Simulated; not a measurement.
# CoN2C2S2, PBE with spin-orbit coupling: a self-consistent calculation at fixed positions

Program: an electronic-structure code (development build), plane waves with its own PAW datasets. The cell is strained, with displaced atoms. It was generated, and needn't be a real material.

## Input

Lengths are in Å, energies in eV and positions fractional. Keys for the starting density, mixing and convergence are left out.

```yaml
crystal:
  lattice:
    - [0.002117, 3.682674, 0.009717]
    - [5.282263, -1.838308, -0.014919]
    - [1.741462, -0.014438, -5.859675]
  atoms:
    - { symbol: Co, position: [0.998087, 0.00253, 0.994916], spin: 3, spin_axis: [0.00057, 1.0, 0.00264] }
    - { symbol: "N", position: [0.858757, 0.717401, 0.831474] }
    - { symbol: "N", position: [0.138793, 0.275334, 0.169998] }
    - { symbol: C, position: [0.762778, 0.521504, 0.784028] }
    - { symbol: C, position: [0.236366, 0.474455, 0.217321] }
    - { symbol: S, position: [0.625396, 0.243797, 0.740452] }
    - { symbol: S, position: [0.381323, 0.757883, 0.259509] }
kpoints:
  mp_grid: { grid: [5, 4, 3], shift: [0.5, 0.5, 0.0] }
magnetization:
  noncollinear: true
  spin_orbit: true
scf:
  occupations: { method: fermi_dirac, width: 0.012 }
hamiltonian:
  pseudopotentials: { kind: paw_fr }
  xc: pbe
basis:
  ecutwfc: 420
```

## Result

- Free energy: -8198.2460 eV per cell, -1171.1780 eV per atom (its zero depends on the PAW datasets)
- Energy extrapolated to zero smearing: -8198.2460 eV per cell
- Valence electrons: 47
- k-points at the start of the run: 60
- Spin: spinor wavefunctions
- Total spin moment of the cell: about (0.3, 0.1, 1.9) μB

Electrons near each atom are the smooth valence density's integral over a sphere (radii in Å: Co 1.39, N 1.02, C 1.06, S 1.32). The spheres may overlap, only waves up to 11 Å⁻¹ are summed, and the values aren't ionic charges. The spin moments are the program's own, under a smooth weight round each atom that overlaps its neighbours', so an atom can show some of a neighbour's spin and they needn't add up to the total.

| Atom | Electrons | Spin moment (x, y, z), μB |
|---|---|---|
| Co 1 | 16.49 | 0.29, 0.06, 1.54 |
| N 2 | 5.37 | 0.02, 0.00, 0.09 |
| N 3 | 5.33 | 0.02, 0.00, 0.09 |
| C 4 | 5.06 | 0.01, 0.00, 0.04 |
| C 5 | 4.95 | 0.00, 0.00, 0.04 |
| S 6 | 5.84 | 0.01, 0.00, 0.08 |
| S 7 | 5.77 | 0.01, 0.00, 0.08 |

Long-wave Fourier components of the smooth valence density, as the integral over the cell of the density times exp(-iG·r), in electrons:

| h k l | d, Å | Re | Im |
|---|---|---|---|
| 0 0 1 | 5.856 | 20.6 | 0.47 |
| 0 1 0 | 5.061 | 7.49 | -0.35 |
| 0 1 1 | 4.525 | 12.7 | 0.03 |
| 1 0 0 | 3.464 | 14.0 | 0.31 |
| 1 -1 0 | 3.458 | 13.9 | 0.36 |
| 0 1 -1 | 3.380 | 12.3 | -0.44 |
| 1 -1 -1 | 3.122 | 2.22 | 0.06 |
| 1 0 1 | 3.111 | 2.17 | 0.64 |
| 0 0 2 | 2.928 | 0.08 | 0.86 |
| 0 1 2 | 2.924 | 10.4 | 0.55 |
| 1 0 -1 | 2.867 | 26.2 | -0.20 |
| 1 -1 1 | 2.852 | 26.0 | 0.49 |
| 0 2 1 | 2.612 | 13.2 | 0.00 |
| 0 2 0 | 2.531 | 5.58 | -0.49 |

This state isn't known to be the ground state.
